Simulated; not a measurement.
# Bi2Sb2O8, r2SCAN: a self-consistent calculation at fixed positions

Program: an electronic-structure code (development build), plane waves with its own PAW datasets. The cell matches entry 1558107 of the Crystallography Open Database, at 1.005 times its volume per atom.

## Input

Lengths are in Å, energies in eV and positions fractional. Keys for the starting density, mixing and convergence are left out.

```yaml
crystal:
  lattice:
    - [0.0, 4.886104, 0.0]
    - [5.46041, 0.0, 0.0]
    - [-1.589106, 2.443052, -5.810852]
  atoms:
    - { symbol: Bi, position: [0.7625, 0.75, 0.5] }
    - { symbol: Bi, position: [0.2375, 0.25, 0.5] }
    - { symbol: Sb, position: [0.0, 0.0, 0.0] }
    - { symbol: Sb, position: [0.5, 0.5, 0.0] }
    - { symbol: O, position: [0.996, 0.966, 0.69] }
    - { symbol: O, position: [0.186, 0.534, 0.31] }
    - { symbol: O, position: [0.004, 0.034, 0.31] }
    - { symbol: O, position: [0.814, 0.466, 0.69] }
    - { symbol: O, position: [0.354, 0.178, 0.876] }
    - { symbol: O, position: [0.73, 0.322, 0.124] }
    - { symbol: O, position: [0.646, 0.822, 0.124] }
    - { symbol: O, position: [0.27, 0.678, 0.876] }
kpoints:
  mp_grid: { grid: [4, 4, 3], shift: [0.5, 0.0, 0.5] }
magnetization:
  spin_polarized: false
scf:
  occupations: { method: fermi_dirac }
  lower_state_search: "off"
hamiltonian:
  pseudopotentials: { kind: paw }
  xc: r2scan
basis:
  ecutwfc: 500
```

## Result

- Free energy: -42366.3546 eV per cell, -3530.5296 eV per atom (its zero depends on the PAW datasets)
- Energy extrapolated to zero smearing: -42366.3546 eV per cell
- Valence electrons: 108
- k-points at the start of the run: 24
- Spin: not polarised

Electrons near each atom are the smooth valence density's integral over a sphere (radii in Å: Bi 1.40, Sb 1.40, O 0.95). The spheres may overlap, only waves up to 11 Å⁻¹ are summed, and the values aren't ionic charges.

| Atom | Electrons |
|---|---|
| Bi 1 | 12.74 |
| Bi 2 | 12.74 |
| Sb 3 | 13.84 |
| Sb 4 | 13.84 |
| O 5 | 5.81 |
| O 6 | 5.81 |
| O 7 | 5.81 |
| O 8 | 5.81 |
| O 9 | 5.79 |
| O 10 | 5.79 |
| O 11 | 5.79 |
| O 12 | 5.79 |

Long-wave Fourier components of the smooth valence density, as its integral over the cell times exp(-iG·r), in electrons:

| h k l | d, Å | Re | Im |
|---|---|---|---|
| 0 0 1 | 5.811 | 8.36 | 0.00 |
| 1 0 0 | 4.504 | 8.59 | 0.00 |
| 1 0 1 | 4.504 | -8.59 | 0.00 |
| 1 1 0 | 3.610 | 8.78 | 0.00 |
| 1 -1 1 | 3.610 | 8.78 | 0.00 |
| 1 1 1 | 3.262 | 35.3 | 0.00 |
| 1 -1 0 | 3.262 | 35.3 | 0.00 |
| 1 0 2 | 3.036 | 13.9 | 0.00 |
| 1 0 -1 | 3.036 | -13.9 | 0.00 |
| 0 0 2 | 2.905 | 19.4 | 0.00 |
| 1 1 -1 | 2.902 | 26.2 | 0.00 |
| 1 -1 2 | 2.902 | 26.2 | 0.00 |
| 0 2 -1 | 2.679 | 14.0 | 0.00 |
| 0 2 0 | 2.634 | 6.79 | 0.00 |

This state isn't known to be the ground state.
